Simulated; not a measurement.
# Cu2C4Rb2, r2SCAN: a self-consistent calculation at fixed positions

Program: an electronic-structure code (development build), plane waves with its own PAW datasets. The cell is strained, with displaced atoms. It was generated, and needn't be a real material.

## Input

Lengths are in Å, energies in eV and positions fractional. Keys for the starting density, mixing and convergence are left out.

```yaml
crystal:
  lattice:
    - [4.845837, -0.034197, -0.035282]
    - [-0.034197, 4.782775, -0.040447]
    - [-0.059338, -0.068023, 8.253523]
  atoms:
    - { symbol: Cu, position: [0.50545, 0.504439, 0.001594] }
    - { symbol: Cu, position: [0.501652, 0.496299, 0.498986] }
    - { symbol: C, position: [0.119192, 0.494571, 0.497441] }
    - { symbol: C, position: [0.496471, 0.124572, 0.000941] }
    - { symbol: C, position: [0.879075, 0.501725, 0.498456] }
    - { symbol: C, position: [0.497068, 0.879398, 0.000178] }
    - { symbol: Rb, position: [0.998038, 0.997613, 0.246517] }
    - { symbol: Rb, position: [0.002743, 0.00086, 0.753018] }
kpoints:
  mp_grid: { grid: [4, 4, 2], shift: [0.0, 0.0, 0.0] }
magnetization:
  spin_polarized: false
scf:
  occupations: { method: fermi_dirac }
  lower_state_search: "off"
hamiltonian:
  pseudopotentials: { kind: paw }
  xc: r2scan
basis:
  ecutwfc: 500
```

## Result

- Free energy: -20822.6857 eV per cell, -2602.8357 eV per atom (its zero depends on the PAW datasets)
- Energy extrapolated to zero smearing: -20822.6857 eV per cell
- Valence electrons: 72
- k-points at the start of the run: 20
- Spin: not polarised

Electrons near each atom are the smooth valence density's integral over a sphere (radii in Å: Cu 1.40, C 1.06, Rb 1.40). The spheres may overlap, only waves up to 11 Å⁻¹ are summed, and the values aren't ionic charges.

| Atom | Electrons |
|---|---|
| Cu 1 | 19.13 |
| Cu 2 | 19.00 |
| C 3 | 4.57 |
| C 4 | 4.58 |
| C 5 | 4.59 |
| C 6 | 4.60 |
| Rb 7 | 7.44 |
| Rb 8 | 7.43 |

Long-wave Fourier components of the smooth valence density, as its integral over the cell times exp(-iG·r), in electrons:

| h k l | d, Å | Re | Im |
|---|---|---|---|
| 0 0 1 | 8.252 | 0.31 | -0.43 |
| 1 0 0 | 4.845 | -23.0 | 0.61 |
| 0 1 0 | 4.782 | -23.1 | 0.00 |
| 1 0 -1 | 4.205 | -10.8 | 0.00 |
| 0 1 -1 | 4.168 | 10.9 | 0.53 |
| 1 0 1 | 4.152 | -10.4 | 0.46 |
| 0 0 2 | 4.126 | 33.6 | -0.03 |
| 0 1 1 | 4.107 | 11.0 | 1.18 |
| 1 -1 0 | 3.428 | 32.8 | -0.78 |
| 1 1 0 | 3.379 | 32.3 | -0.83 |
| 1 -1 1 | 3.168 | 0.21 | 0.09 |
| 1 0 -2 | 3.164 | -40.1 | 0.40 |
| 1 -1 -1 | 3.164 | 0.14 | 0.46 |
| 1 1 -1 | 3.152 | 0.05 | -0.89 |

This state isn't known to be the ground state.
